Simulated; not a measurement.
# HoS2Na, r2SCAN: a self-consistent calculation at fixed positions

Program: an electronic-structure code (development build), plane waves with its own PAW datasets. The cell matches entry 4030529 of the Crystallography Open Database, at 1.031 times its volume per atom.

## Input

Lengths are in Å, energies in eV and positions fractional. Keys for the starting density, mixing and convergence are left out.

```yaml
crystal:
  lattice:
    - [1.997247, 3.459333, 0.0]
    - [-1.997247, 3.459333, 0.0]
    - [0.0, -2.306219, 6.679415]
  atoms:
    - { symbol: Ho, position: [0.0, 0.0, 0.0] }
    - { symbol: S, position: [0.25749, 0.25749, 0.77247] }
    - { symbol: S, position: [0.74251, 0.74251, 0.22753] }
    - { symbol: Na, position: [0.5, 0.5, 0.5] }
kpoints:
  mp_grid: { grid: [5, 5, 3], shift: [0.5, 0.5, 0.0] }
magnetization:
  spin_polarized: false
scf:
  occupations: { method: fermi_dirac }
  lower_state_search: standard
hamiltonian:
  pseudopotentials: { kind: paw }
  xc: r2scan
basis:
  ecutwfc: 500
```

## Result

- Free energy: -14636.1004 eV per cell, -3659.0251 eV per atom (its zero depends on the PAW datasets)
- Energy extrapolated to zero smearing: -14635.9275 eV per cell
- Valence electrons: 42
- k-points at the start of the run: 24
- Spin: not polarised

Electrons near each atom are the smooth valence density's integral over a sphere (radii in Å: Ho 1.40, S 1.32, Na 1.40). The spheres may overlap, only waves up to 11 Å⁻¹ are summed, and the values aren't ionic charges.

| Atom | Electrons |
|---|---|
| Ho 1 | 18.81 |
| S 2 | 5.38 |
| S 3 | 5.38 |
| Na 4 | 8.23 |

Long-wave Fourier components of the smooth valence density, as its integral over the cell times exp(-iG·r), in electrons:

| h k l | d, Å | Re | Im |
|---|---|---|---|
| 0 0 1 | 6.679 | 11.9 | 0.00 |
| 0 1 0 | 3.409 | 7.27 | 0.00 |
| 1 0 0 | 3.409 | 7.27 | 0.00 |
| 1 1 -1 | 3.409 | 7.26 | 0.00 |
| 0 0 2 | 3.340 | 15.3 | 0.00 |
| 0 1 -1 | 3.270 | 15.0 | 0.00 |
| 1 0 -1 | 3.270 | 15.0 | 0.00 |
| 1 1 0 | 3.270 | 15.0 | 0.00 |
| 0 1 1 | 2.847 | 24.3 | 0.00 |
| 1 0 1 | 2.847 | 24.3 | 0.00 |
| 1 1 -2 | 2.847 | 24.3 | 0.00 |
| 0 1 -2 | 2.619 | 4.94 | 0.00 |
| 1 0 -2 | 2.619 | 4.94 | 0.00 |
| 1 1 1 | 2.619 | 4.94 | 0.00 |

This state isn't known to be the ground state.
